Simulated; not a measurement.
# TlHgN3O6, r2SCAN: a self-consistent calculation at fixed positions

Program: an electronic-structure code (development build), plane waves with its own PAW datasets. The cell matches entry 1010351 of the Crystallography Open Database, at 0.991 times its volume per atom.

## Input

Lengths are in Å, energies in eV and positions fractional. Keys for the starting density, mixing and convergence are left out.

```yaml
crystal:
  lattice:
    - [5.368762, 0.0, 0.0]
    - [0.0, 5.368762, 0.0]
    - [0.0, 0.0, 5.368762]
  atoms:
    - { symbol: Tl, position: [0.0, 0.0, 0.0] }
    - { symbol: Hg, position: [0.5, 0.5, 0.5] }
    - { symbol: "N", position: [0.0, 0.5, 0.5] }
    - { symbol: "N", position: [0.5, 0.0, 0.5] }
    - { symbol: "N", position: [0.5, 0.5, 0.0] }
    - { symbol: O, position: [0.0, 0.24, 0.5] }
    - { symbol: O, position: [0.0, 0.76, 0.5] }
    - { symbol: O, position: [0.5, 0.0, 0.24] }
    - { symbol: O, position: [0.5, 0.0, 0.76] }
    - { symbol: O, position: [0.24, 0.5, 0.0] }
    - { symbol: O, position: [0.76, 0.5, 0.0] }
kpoints:
  mp_grid: { grid: [4, 4, 4], shift: [0.5, 0.5, 0.5] }
magnetization:
  spin_polarized: false
scf:
  occupations: { method: fermi_dirac, width: 0.08 }
  lower_state_search: "off"
hamiltonian:
  pseudopotentials: { kind: paw }
  xc: r2scan
basis:
  ecutwfc: 500
```

## Result

- Free energy: -29825.3906 eV per cell, -2711.3991 eV per atom (its zero depends on the PAW datasets)
- Energy extrapolated to zero smearing: -29825.2277 eV per cell
- Valence electrons: 84
- k-points at the start of the run: 4
- Spin: not polarised

Electrons near each atom are the smooth valence density's integral over a sphere (radii in Å: Tl 1.40, Hg 1.40, N 1.02, O 0.95). The spheres may overlap, only waves up to 11 Å⁻¹ are summed, and the values aren't ionic charges.

| Atom | Electrons |
|---|---|
| Tl 1 | 11.09 |
| Hg 2 | 18.49 |
| N 3 | 5.09 |
| N 4 | 5.09 |
| N 5 | 5.09 |
| O 6 | 5.57 |
| O 7 | 5.57 |
| O 8 | 5.57 |
| O 9 | 5.57 |
| O 10 | 5.57 |
| O 11 | 5.57 |

Long-wave Fourier components of the smooth valence density, as its integral over the cell times exp(-iG·r), in electrons:

| h k l | d, Å | Re | Im |
|---|---|---|---|
| 0 0 1 | 5.369 | -10.2 | 0.00 |
| 0 1 0 | 5.369 | -10.2 | 0.00 |
| 1 0 0 | 5.369 | -10.2 | 0.00 |
| 0 1 1 | 3.796 | 9.83 | 0.00 |
| 0 1 -1 | 3.796 | 9.83 | 0.00 |
| 1 0 1 | 3.796 | 9.83 | 0.00 |
| 1 0 -1 | 3.796 | 9.83 | 0.00 |
| 1 1 0 | 3.796 | 9.83 | 0.00 |
| 1 -1 0 | 3.796 | 9.83 | 0.00 |
| 1 1 1 | 3.100 | 2.10 | 0.00 |
| 1 1 -1 | 3.100 | 2.10 | 0.00 |
| 1 -1 1 | 3.100 | 2.10 | 0.00 |
| 1 -1 -1 | 3.100 | 2.10 | 0.00 |
| 0 0 2 | 2.684 | 33.5 | 0.00 |

This state isn't known to be the ground state.
